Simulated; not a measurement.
# CoCa2N2, PBE +U with spin-orbit coupling: a self-consistent calculation at fixed positions

Program: an electronic-structure code (development build), plane waves with its own PAW datasets. The cell is a known structure type with other elements put in, at an estimated volume. It was generated, and needn't be a real material.

## Input

Lengths are in Å, energies in eV and positions fractional. Keys for the starting density, mixing and convergence are left out.

```yaml
crystal:
  lattice:
    - [0.0, 3.534366, 0.0]
    - [3.534366, 0.0, 0.0]
    - [1.767183, 1.767183, -6.242369]
  atoms:
    - { symbol: Co, position: [0.0, 0.0, 0.0], spin: 3, spin_axis: [0.26281, 0.26281, -0.92836] }
    - { symbol: Ca, position: [0.336, 0.336, 0.328] }
    - { symbol: Ca, position: [0.664, 0.664, 0.672] }
    - { symbol: "N", position: [0.1455, 0.1455, 0.709] }
    - { symbol: "N", position: [0.8545, 0.8545, 0.291] }
kpoints:
  mp_grid: { grid: [5, 5, 3], shift: [0.5, 0.5, 0.5] }
magnetization:
  noncollinear: true
  spin_orbit: true
scf:
  occupations: { method: methfessel_paxton, width: 0.2042 }
hamiltonian:
  pseudopotentials: { kind: paw_fr }
  xc: pbe
  hubbard:
    projectors: all-electron-ortho-atomic
    sites: [{ species: Co, l: d, u_eff: 4.28 }]
basis:
  ecutwfc: 420
```

## Result

- Free energy: -9529.1939 eV per cell, -1905.8388 eV per atom (its zero depends on the PAW datasets)
- Energy extrapolated to zero smearing: -9529.1940 eV per cell
- Valence electrons: 47
- k-points at the start of the run: 24
- Spin: spinor wavefunctions
- Total spin moment of the cell: about (0.0, 0.0, -3.0) μB

Electrons near each atom are the smooth valence density's integral over a sphere (radii in Å: Co 1.39, Ca 1.40, N 1.02). The spheres may overlap, only waves up to 11 Å⁻¹ are summed, and the values aren't ionic charges. The spin moments are the program's own, under a smooth weight round each atom that overlaps its neighbours', so an atom can show some of a neighbour's spin and they needn't add up to the total.

| Atom | Electrons | Spin moment (x, y, z), μB |
|---|---|---|
| Co 1 | 16.97 | -0.03, -0.03, -2.30 |
| Ca 2 | 8.67 | 0.00, 0.00, -0.04 |
| Ca 3 | 8.67 | 0.00, 0.00, -0.04 |
| N 4 | 4.86 | 0.00, 0.00, -0.37 |
| N 5 | 4.86 | 0.00, 0.00, -0.37 |

Eigenvalues of the Hubbard occupation matrices (spin and orbital together):

- Co 1 3d: 0.02 0.32 0.33 0.81 0.88 0.99 0.99 0.99 0.99 1.00

Long-wave Fourier components of the smooth valence density, as its integral over the cell times exp(-iG·r), in electrons:

| h k l | d, Å | Re | Im |
|---|---|---|---|
| 0 0 1 | 6.242 | 5.23 | 0.00 |
| 0 1 0 | 3.401 | 11.5 | 0.00 |
| 0 1 1 | 3.401 | 11.5 | 0.00 |
| 1 0 0 | 3.401 | 11.5 | 0.00 |
| 1 0 1 | 3.401 | 11.5 | 0.00 |
| 0 0 2 | 3.121 | -0.28 | 0.00 |
| 0 1 2 | 2.694 | 16.2 | 0.00 |
| 0 1 -1 | 2.694 | 16.2 | 0.00 |
| 1 0 2 | 2.694 | 16.2 | 0.00 |
| 1 0 -1 | 2.694 | 16.2 | 0.00 |
| 1 1 1 | 2.499 | 26.5 | 0.00 |
| 1 -1 0 | 2.499 | 26.5 | 0.00 |
| 1 1 0 | 2.320 | 5.11 | 0.00 |
| 1 1 2 | 2.320 | 5.11 | 0.00 |

This state isn't known to be the ground state.
